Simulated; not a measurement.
# Pd10Th6, PBE: a self-consistent calculation at fixed positions

Program: an electronic-structure code (development build), plane waves with its own PAW datasets. The cell is disordered. It was generated, and needn't be a real material.

## Input

Lengths are in Å, energies in eV and positions fractional. Keys for the starting density, mixing and convergence are left out.

```yaml
crystal:
  lattice:
    - [6.911801, 0.936843, 0.530206]
    - [0.087492, 7.287453, -1.358929]
    - [0.029139, -0.195479, 7.339319]
  atoms:
    - { symbol: Pd, position: [0.38372, 0.943818, 0.431549] }
    - { symbol: Pd, position: [0.002415, 0.004306, 0.250389] }
    - { symbol: Pd, position: [0.381306, 0.661287, 0.575148] }
    - { symbol: Pd, position: [0.128665, 0.204005, 0.02082] }
    - { symbol: Pd, position: [0.833743, 0.444982, 0.635104] }
    - { symbol: Pd, position: [0.585673, 0.987142, 0.742858] }
    - { symbol: Pd, position: [0.112604, 0.555415, 0.126305] }
    - { symbol: Pd, position: [0.854149, 0.339879, 0.280931] }
    - { symbol: Pd, position: [0.576711, 0.067696, 0.184006] }
    - { symbol: Pd, position: [0.344932, 0.278452, 0.761256] }
    - { symbol: Th, position: [0.330147, 0.82458, 0.976343] }
    - { symbol: Th, position: [0.78026, 0.746686, 0.393919] }
    - { symbol: Th, position: [0.532601, 0.440094, 0.082214] }
    - { symbol: Th, position: [0.240517, 0.321577, 0.39736] }
    - { symbol: Th, position: [0.994909, 0.06559, 0.65736] }
    - { symbol: Th, position: [0.871436, 0.776792, 0.919823] }
kpoints:
  mp_grid: { grid: [3, 3, 3], shift: [0.0, 0.5, 0.0] }
magnetization:
  spin_polarized: false
scf:
  occupations: { method: fermi_dirac }
  lower_state_search: "off"
hamiltonian:
  pseudopotentials: { kind: paw }
  xc: pbe
basis:
  ecutwfc: 420
```

## Result

- Free energy: -149135.7006 eV per cell, -9320.9813 eV per atom (its zero depends on the PAW datasets)
- Energy extrapolated to zero smearing: -149135.4844 eV per cell
- Valence electrons: 252
- k-points at the start of the run: 14
- Spin: not polarised

Electrons near each atom are the smooth valence density's integral over a sphere (radii in Å: Pd 1.40, Th 1.40). The spheres may overlap, only waves up to 11 Å⁻¹ are summed, and the values aren't ionic charges.

| Atom | Electrons |
|---|---|
| Pd 1 | 17.44 |
| Pd 2 | 17.54 |
| Pd 3 | 17.26 |
| Pd 4 | 17.56 |
| Pd 5 | 17.29 |
| Pd 6 | 17.42 |
| Pd 7 | 17.47 |
| Pd 8 | 17.55 |
| Pd 9 | 17.39 |
| Pd 10 | 17.36 |
| Th 11 | 8.67 |
| Th 12 | 8.64 |
| Th 13 | 8.61 |
| Th 14 | 8.68 |
| Th 15 | 8.63 |
| Th 16 | 8.64 |

Long-wave Fourier components of the smooth valence density, as the integral over the cell of the density times exp(-iG·r), in electrons:

| h k l | d, Å | Re | Im |
|---|---|---|---|
| 0 1 0 | 7.168 | 18.2 | -20.7 |
| 0 0 1 | 7.138 | -3.17 | -18.2 |
| 1 0 0 | 6.897 | 0.77 | -14.7 |
| 0 1 -1 | 5.734 | 7.79 | -7.46 |
| 1 1 0 | 5.388 | -24.5 | -15.8 |
| 1 0 1 | 5.247 | 19.1 | -36.4 |
| 1 0 -1 | 4.715 | 11.5 | 17.6 |
| 1 -1 0 | 4.637 | -17.6 | 13.9 |
| 0 1 1 | 4.576 | -4.01 | -19.1 |
| 1 1 -1 | 4.484 | -6.19 | 40.4 |
| 1 -1 1 | 4.338 | 14.7 | 13.3 |
| 1 1 1 | 4.137 | -11.6 | 13.7 |
| 0 2 0 | 3.584 | 21.3 | 7.08 |
| 0 0 2 | 3.569 | -22.2 | -27.6 |

This state isn't known to be the ground state.
